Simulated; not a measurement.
# SnAuK2Se4, r2SCAN: a self-consistent calculation at fixed positions

Program: an electronic-structure code (development build), plane waves with its own PAW datasets. The cell is a known structure type with other elements put in, then strained and with its atoms displaced. It was generated, and needn't be a real material.

## Input

Lengths are in Å, energies in eV and positions fractional. Keys for the starting density, mixing and convergence are left out.

```yaml
crystal:
  lattice:
    - [-4.039225, 4.042916, 3.488103]
    - [4.043416, -4.038418, 3.487746]
    - [4.047525, 4.046718, -3.482882]
  atoms:
    - { symbol: Sn, position: [0.473343, 0.490697, 0.980495] }
    - { symbol: Au, position: [0.027321, 0.054496, 0.048367] }
    - { symbol: K, position: [0.467839, 0.961553, 0.473971] }
    - { symbol: K, position: [0.026036, 0.564533, 0.525989] }
    - { symbol: Se, position: [0.601574, 0.58165, 0.660503] }
    - { symbol: Se, position: [0.459481, 0.049615, 0.980508] }
    - { symbol: Se, position: [0.911771, 0.868121, 0.311314] }
    - { symbol: Se, position: [0.053511, 0.404251, 0.977048] }
kpoints:
  mp_grid: { grid: [4, 4, 3], shift: [0.5, 0.5, 0.5] }
magnetization:
  spin_polarized: false
scf:
  occupations: { method: cold, width: 0.0168 }
  lower_state_search: "off"
hamiltonian:
  pseudopotentials: { kind: paw }
  xc: r2scan
basis:
  ecutwfc: 500
```

## Result

- Free energy: -44204.3134 eV per cell, -5525.5392 eV per atom (its zero depends on the PAW datasets)
- Energy extrapolated to zero smearing: -44204.3134 eV per cell
- Valence electrons: 115
- k-points at the start of the run: 24
- Spin: not polarised

Electrons near each atom are the smooth valence density's integral over a sphere (radii in Å: Sn 1.40, Au 1.40, K 1.40, Se 1.40). The spheres may overlap, only waves up to 11 Å⁻¹ are summed, and the values aren't ionic charges.

| Atom | Electrons |
|---|---|
| Sn 1 | 12.14 |
| Au 2 | 17.79 |
| K 3 | 7.83 |
| K 4 | 7.87 |
| Se 5 | 14.92 |
| Se 6 | 14.87 |
| Se 7 | 15.07 |
| Se 8 | 15.03 |

Long-wave Fourier components of the smooth valence density, as its integral over the cell times exp(-iG·r), in electrons:

| h k l | d, Å | Re | Im |
|---|---|---|---|
| 0 0 1 | 5.727 | 28.1 | -0.84 |
| 1 -1 0 | 5.715 | 20.6 | 0.72 |
| 0 1 0 | 5.286 | 3.38 | 3.42 |
| 1 0 0 | 5.286 | 5.04 | 0.34 |
| 1 0 -1 | 5.280 | 4.91 | 6.90 |
| 0 1 -1 | 5.280 | 4.11 | -2.72 |
| 1 -1 -1 | 4.045 | 7.50 | 16.2 |
| 1 -1 1 | 4.045 | 4.26 | 4.02 |
| 1 1 -1 | 3.488 | -14.7 | -2.47 |
| 0 1 1 | 3.216 | 9.35 | -45.5 |
| 1 0 1 | 3.216 | 4.43 | -33.5 |
| 1 0 -2 | 3.212 | -4.42 | -21.6 |
| 0 1 -2 | 3.212 | 1.97 | -27.4 |
| 1 -2 0 | 3.211 | -10.9 | -24.1 |

This state isn't known to be the ground state.
